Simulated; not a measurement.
# Cd2Bi2Sr, PBE: a self-consistent calculation at fixed positions

Program: an electronic-structure code (development build), plane waves with its own PAW datasets. The cell is a known structure type with other elements put in, then strained and with its atoms displaced. It was generated, and needn't be a real material.

## Input

Lengths are in Å, energies in eV and positions fractional. Keys for the starting density, mixing and convergence are left out.

```yaml
crystal:
  lattice:
    - [2.546955, 4.399575, 0.000139]
    - [-2.549101, 4.400815, -0.007816]
    - [0.012916, -0.007197, 8.25843]
  atoms:
    - { symbol: Cd, position: [0.310599, 0.334497, 0.639246] }
    - { symbol: Cd, position: [0.681523, 0.676576, 0.39365] }
    - { symbol: Bi, position: [0.332974, 0.336529, 0.255269] }
    - { symbol: Bi, position: [0.699665, 0.619392, 0.76644] }
    - { symbol: Sr, position: [0.035017, 0.990253, 0.991135] }
kpoints:
  mp_grid: { grid: [4, 4, 2], shift: [0.0, 0.0, 0.5] }
magnetization:
  spin_polarized: false
scf:
  occupations: { method: fermi_dirac }
  lower_state_search: "off"
hamiltonian:
  pseudopotentials: { kind: paw }
  xc: pbe
basis:
  ecutwfc: 420
```

## Result

- Free energy: -44847.8089 eV per cell, -8969.5618 eV per atom (its zero depends on the PAW datasets)
- Energy extrapolated to zero smearing: -44847.7957 eV per cell
- Valence electrons: 80
- k-points at the start of the run: 16
- Spin: not polarised

Electrons near each atom are the smooth valence density's integral over a sphere (radii in Å: Cd 1.40, Bi 1.40, Sr 1.40). The spheres may overlap, only waves up to 11 Å⁻¹ are summed, and the values aren't ionic charges.

| Atom | Electrons |
|---|---|
| Cd 1 | 18.61 |
| Cd 2 | 18.59 |
| Bi 3 | 12.87 |
| Bi 4 | 12.93 |
| Sr 5 | 7.96 |

Long-wave Fourier components of the smooth valence density, as its integral over the cell times exp(-iG·r), in electrons:

| h k l | d, Å | Re | Im |
|---|---|---|---|
| 0 0 1 | 8.258 | -17.2 | 3.17 |
| 0 1 0 | 4.411 | -22.7 | -0.98 |
| 1 0 0 | 4.409 | -15.4 | -0.80 |
| 1 1 0 | 4.400 | -23.7 | -1.21 |
| 0 0 2 | 4.129 | -13.7 | 3.39 |
| 0 1 -1 | 3.897 | 12.2 | 2.55 |
| 1 0 1 | 3.892 | 16.0 | -0.06 |
| 1 0 -1 | 3.886 | 12.6 | -3.63 |
| 1 1 -1 | 3.886 | 18.3 | -0.30 |
| 0 1 1 | 3.885 | 19.2 | -4.51 |
| 1 1 1 | 3.881 | 20.2 | -0.83 |
| 0 1 -2 | 3.020 | 38.1 | 6.70 |
| 1 0 2 | 3.017 | -14.8 | 2.75 |
| 1 1 -2 | 3.014 | -10.6 | -4.41 |

This state isn't known to be the ground state.
